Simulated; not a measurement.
# Lu2V2O8, r2SCAN: a self-consistent calculation at fixed positions

Program: an electronic-structure code (development build), plane waves with its own PAW datasets. The cell matches entry 9013521 of the Crystallography Open Database, at 1.006 times its volume per atom.

## Input

Lengths are in Å, energies in eV and positions fractional. Keys for the starting density, mixing and convergence are left out.

```yaml
crystal:
  lattice:
    - [-3.52120279, 3.52120279, 3.13074846]
    - [3.52120279, -3.52120279, 3.13074846]
    - [3.52120279, 3.52120279, -3.13074846]
  atoms:
    - { symbol: Lu, position: [0.875, 0.125, 0.75] }
    - { symbol: Lu, position: [0.125, 0.875, 0.25] }
    - { symbol: V, position: [0.625, 0.375, 0.25] }
    - { symbol: V, position: [0.375, 0.625, 0.75] }
    - { symbol: O, position: [0.6416, 0.2053, 0.4363] }
    - { symbol: O, position: [0.2053, 0.269, 0.5637] }
    - { symbol: O, position: [0.269, 0.2053, 0.0637] }
    - { symbol: O, position: [0.2053, 0.6416, 0.9363] }
    - { symbol: O, position: [0.3584, 0.7947, 0.5637] }
    - { symbol: O, position: [0.7947, 0.3584, 0.0637] }
    - { symbol: O, position: [0.731, 0.7947, 0.9363] }
    - { symbol: O, position: [0.7947, 0.731, 0.4363] }
kpoints:
  mp_grid: { grid: [4, 4, 4], shift: [0.5, 0.5, 0.5] }
magnetization:
  spin_polarized: false
scf:
  occupations: { method: fermi_dirac, width: 0.0176 }
  lower_state_search: "off"
hamiltonian:
  pseudopotentials: { kind: paw }
  xc: r2scan
basis:
  ecutwfc: 500
```

## Result

- Free energy: -39888.2971 eV per cell, -3324.0248 eV per atom (its zero depends on the PAW datasets)
- Energy extrapolated to zero smearing: -39888.2971 eV per cell
- Valence electrons: 124
- k-points at the start of the run: 11
- Spin: not polarised

Electrons near each atom are the smooth valence density's integral over a sphere (radii in Å: Lu 1.40, V 1.40, O 0.95). The spheres may overlap, only waves up to 11 Å⁻¹ are summed, and the values aren't ionic charges.

| Atom | Electrons |
|---|---|
| Lu 1 | 22.86 |
| Lu 2 | 22.86 |
| V 3 | 15.15 |
| V 4 | 15.15 |
| O 5 | 5.80 |
| O 6 | 5.80 |
| O 7 | 5.80 |
| O 8 | 5.80 |
| O 9 | 5.80 |
| O 10 | 5.80 |
| O 11 | 5.80 |
| O 12 | 5.80 |

Long-wave Fourier components of the smooth valence density, as its integral over the cell times exp(-iG·r), in electrons:

| h k l | d, Å | Re | Im |
|---|---|---|---|
| 0 1 0 | 4.679 | 12.6 | 0.00 |
| 0 1 -1 | 4.679 | -12.6 | 0.00 |
| 1 0 0 | 4.679 | 12.6 | 0.00 |
| 1 0 -1 | 4.679 | 12.6 | 0.00 |
| 1 -1 1 | 3.521 | -61.1 | 0.00 |
| 1 -1 -1 | 3.521 | 61.1 | 0.00 |
| 0 1 -2 | 2.814 | -2.58 | 0.00 |
| 1 0 1 | 2.814 | -2.58 | 0.00 |
| 0 1 1 | 2.814 | 2.58 | 0.00 |
| 1 0 -2 | 2.814 | -2.58 | 0.00 |
| 1 -2 0 | 2.814 | -2.58 | 0.00 |
| 1 -2 1 | 2.814 | -2.58 | 0.00 |
| 2 -1 0 | 2.814 | -2.58 | 0.00 |
| 2 -1 -1 | 2.814 | 2.58 | 0.00 |

This state isn't known to be the ground state.
